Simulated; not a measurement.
# CsCd4Sm3, r2SCAN: a self-consistent calculation at fixed positions

Program: an electronic-structure code (development build), plane waves with its own PAW datasets. The cell is a known structure type with other elements put in, then strained and with its atoms displaced. It was generated, and needn't be a real material.

## Input

Lengths are in Å, energies in eV and positions fractional. Keys for the starting density, mixing and convergence are left out.

```yaml
crystal:
  lattice:
    - [4.800366, 0.000235, -0.000418]
    - [0.000235, 4.800139, -0.000657]
    - [-0.001056, -0.001663, 12.143938]
  atoms:
    - { symbol: Cs, position: [0.044032, 0.955431, 0.485139] }
    - { symbol: Cd, position: [0.007868, 0.463225, 0.135722] }
    - { symbol: Cd, position: [0.454462, 0.03817, 0.143981] }
    - { symbol: Cd, position: [0.046583, 0.513745, 0.84229] }
    - { symbol: Cd, position: [0.529208, 0.036384, 0.872887] }
    - { symbol: Sm, position: [0.504922, 0.507684, 0.278977] }
    - { symbol: Sm, position: [0.528873, 0.469439, 0.730187] }
    - { symbol: Sm, position: [0.963179, 0.960985, 0.998579] }
kpoints:
  mp_grid: { grid: [4, 4, 2], shift: [0.5, 0.5, 0.0] }
magnetization:
  spin_polarized: false
scf:
  occupations: { method: fermi_dirac }
  lower_state_search: standard
hamiltonian:
  pseudopotentials: { kind: paw }
  xc: r2scan
basis:
  ecutwfc: 500
```

## Result

- Free energy: -63514.2791 eV per cell, -7939.2849 eV per atom (its zero depends on the PAW datasets)
- Energy extrapolated to zero smearing: -63514.0174 eV per cell
- Valence electrons: 137
- k-points at the start of the run: 16
- Spin: not polarised

Electrons near each atom are the smooth valence density's integral over a sphere (radii in Å: Cs 1.40, Cd 1.40, Sm 1.40). The spheres may overlap, only waves up to 11 Å⁻¹ are summed, and the values aren't ionic charges.

| Atom | Electrons |
|---|---|
| Cs 1 | 6.68 |
| Cd 2 | 18.91 |
| Cd 3 | 18.92 |
| Cd 4 | 18.95 |
| Cd 5 | 18.98 |
| Sm 6 | 13.77 |
| Sm 7 | 13.82 |
| Sm 8 | 13.88 |

Long-wave Fourier components of the smooth valence density, as its integral over the cell times exp(-iG·r), in electrons:

| h k l | d, Å | Re | Im |
|---|---|---|---|
| 0 0 1 | 12.144 | 51.5 | -0.23 |
| 0 0 2 | 6.072 | -20.0 | 2.09 |
| 1 0 0 | 4.800 | -6.50 | -3.54 |
| 0 1 0 | 4.800 | -7.21 | -7.50 |
| 1 0 -1 | 4.465 | 12.5 | -1.55 |
| 0 1 -1 | 4.465 | 12.9 | -2.08 |
| 1 0 1 | 4.464 | 3.86 | 1.27 |
| 0 1 1 | 4.464 | 9.76 | -8.21 |
| 0 0 3 | 4.048 | -39.1 | -3.71 |
| 0 1 -2 | 3.766 | 43.6 | 4.98 |
| 1 0 -2 | 3.766 | 32.9 | 4.75 |
| 1 0 2 | 3.765 | 26.5 | -0.83 |
| 0 1 2 | 3.765 | 32.3 | 7.07 |
| 1 1 0 | 3.394 | -23.9 | 11.7 |

This state isn't known to be the ground state.
